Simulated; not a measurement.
# Ti2N2Br2, PBE: a self-consistent calculation at fixed positions

Program: an electronic-structure code (development build), plane waves with its own PAW datasets. The cell is strained, with displaced atoms. It was generated, and needn't be a real material.

## Input

Lengths are in Å, energies in eV and positions fractional. Keys for the starting density, mixing and convergence are left out.

```yaml
crystal:
  lattice:
    - [3.872442, 0.049733, 0.030543]
    - [0.042413, 3.405811, -0.003297]
    - [0.064805, -0.008202, 8.166283]
  atoms:
    - { symbol: Ti, position: [0.988208, 0.503002, 0.087333] }
    - { symbol: Ti, position: [0.510595, 0.015138, 0.925996] }
    - { symbol: "N", position: [0.038167, 0.004272, 0.967162] }
    - { symbol: "N", position: [0.512391, 0.495553, 0.056243] }
    - { symbol: Br, position: [0.018208, 0.001749, 0.335141] }
    - { symbol: Br, position: [0.477697, 0.475684, 0.672817] }
kpoints:
  mp_grid: { grid: [5, 5, 3], shift: [0.5, 0.0, 0.0] }
magnetization:
  spin_polarized: false
scf:
  occupations: { method: fermi_dirac }
  lower_state_search: "off"
hamiltonian:
  pseudopotentials: { kind: paw }
  xc: pbe
basis:
  ecutwfc: 420
```

## Result

- Free energy: -11341.5282 eV per cell, -1890.2547 eV per atom (its zero depends on the PAW datasets)
- Energy extrapolated to zero smearing: -11341.5275 eV per cell
- Valence electrons: 48
- k-points at the start of the run: 38
- Spin: not polarised

Electrons near each atom are the smooth valence density's integral over a sphere (radii in Å: Ti 1.40, N 1.02, Br 1.40). The spheres may overlap, only waves up to 11 Å⁻¹ are summed, and the values aren't ionic charges.

| Atom | Electrons |
|---|---|
| Ti 1 | 11.83 |
| Ti 2 | 11.73 |
| N 3 | 5.09 |
| N 4 | 5.07 |
| Br 5 | 6.08 |
| Br 6 | 6.07 |

Long-wave Fourier components of the smooth valence density, as the integral over the cell of the density times exp(-iG·r), in electrons:

| h k l | d, Å | Re | Im |
|---|---|---|---|
| 0 0 1 | 8.165 | 22.2 | -1.33 |
| 0 0 2 | 4.083 | 11.6 | -1.59 |
| 1 0 0 | 3.871 | -0.09 | -0.48 |
| 1 0 1 | 3.520 | 0.05 | -11.2 |
| 1 0 -1 | 3.477 | -0.90 | 12.6 |
| 0 1 0 | 3.405 | 0.01 | -1.41 |
| 0 1 -1 | 3.145 | -0.52 | -4.22 |
| 0 1 1 | 3.140 | 1.04 | 3.26 |
| 1 0 2 | 2.832 | 0.24 | -3.66 |
| 1 0 -2 | 2.787 | -0.90 | 4.44 |
| 0 0 3 | 2.722 | 9.66 | -1.39 |
| 0 1 -2 | 2.618 | 1.21 | -17.9 |
| 0 1 2 | 2.612 | 1.88 | 17.3 |
| 1 1 0 | 2.589 | -2.63 | 0.03 |

This state isn't known to be the ground state.
